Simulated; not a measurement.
# Fe, PBE: a self-consistent calculation at fixed positions

Program: an electronic-structure code (development build), plane waves with its own PAW datasets. The system is an isolated atom, molecule or cluster in a periodic box.

## Input

Lengths are in Å, energies in eV and positions fractional. Keys for the starting density, mixing and convergence are left out.

```yaml
crystal:
  lattice:
    - [6.795345, 0.0, 0.0]
    - [0.0, 7.652773, 0.0]
    - [0.0, 0.0, 8.669771]
  atoms:
    - { symbol: Fe, position: [0.179376, 0.965692, 0.52999] }
kpoints:
  mp_grid: { grid: [1, 1, 1], shift: [0.0, 0.0, 0.0] }
magnetization:
  spin_polarized: false
scf:
  occupations: { method: fermi_dirac }
  lower_state_search: "off"
hamiltonian:
  pseudopotentials: { kind: paw }
  xc: pbe
basis:
  ecutwfc: 420
```

## Result

- Free energy: -4473.0839 eV per cell, -4473.0839 eV per atom (its zero depends on the PAW datasets)
- Energy extrapolated to zero smearing: -4472.7029 eV per cell
- Valence electrons: 16
- k-points at the start of the run: 1
- Spin: not polarised

Electrons near each atom are the smooth valence density's integral over a sphere (radii in Å: Fe 1.40). The spheres may overlap, only waves up to 11 Å⁻¹ are summed, and the values aren't ionic charges.

| Atom | Electrons |
|---|---|
| Fe 1 | 14.77 |

Long-wave Fourier components of the smooth valence density, as its integral over the cell times exp(-iG·r), in electrons:

| h k l | d, Å | Re | Im |
|---|---|---|---|
| 0 0 1 | 8.670 | -14.9 | 2.84 |
| 0 1 0 | 7.653 | 14.6 | 3.20 |
| 1 0 0 | 6.795 | 6.30 | -13.3 |
| 0 1 1 | 5.737 | -14.3 | -0.39 |
| 0 1 -1 | 5.737 | -13.1 | -5.61 |
| 1 0 1 | 5.348 | -3.55 | 13.6 |
| 1 0 -1 | 5.348 | -8.30 | 11.3 |
| 1 1 0 | 5.081 | 8.50 | -11.0 |
| 1 -1 0 | 5.081 | 3.14 | -13.5 |
| 1 1 1 | 4.384 | -6.05 | 11.9 |
| 1 1 -1 | 4.384 | -9.99 | 8.82 |
| 1 -1 1 | 4.384 | -0.53 | 13.3 |
| 1 -1 -1 | 4.384 | -5.39 | 12.2 |
| 0 0 2 | 4.335 | 12.4 | -4.90 |

This state isn't known to be the ground state.
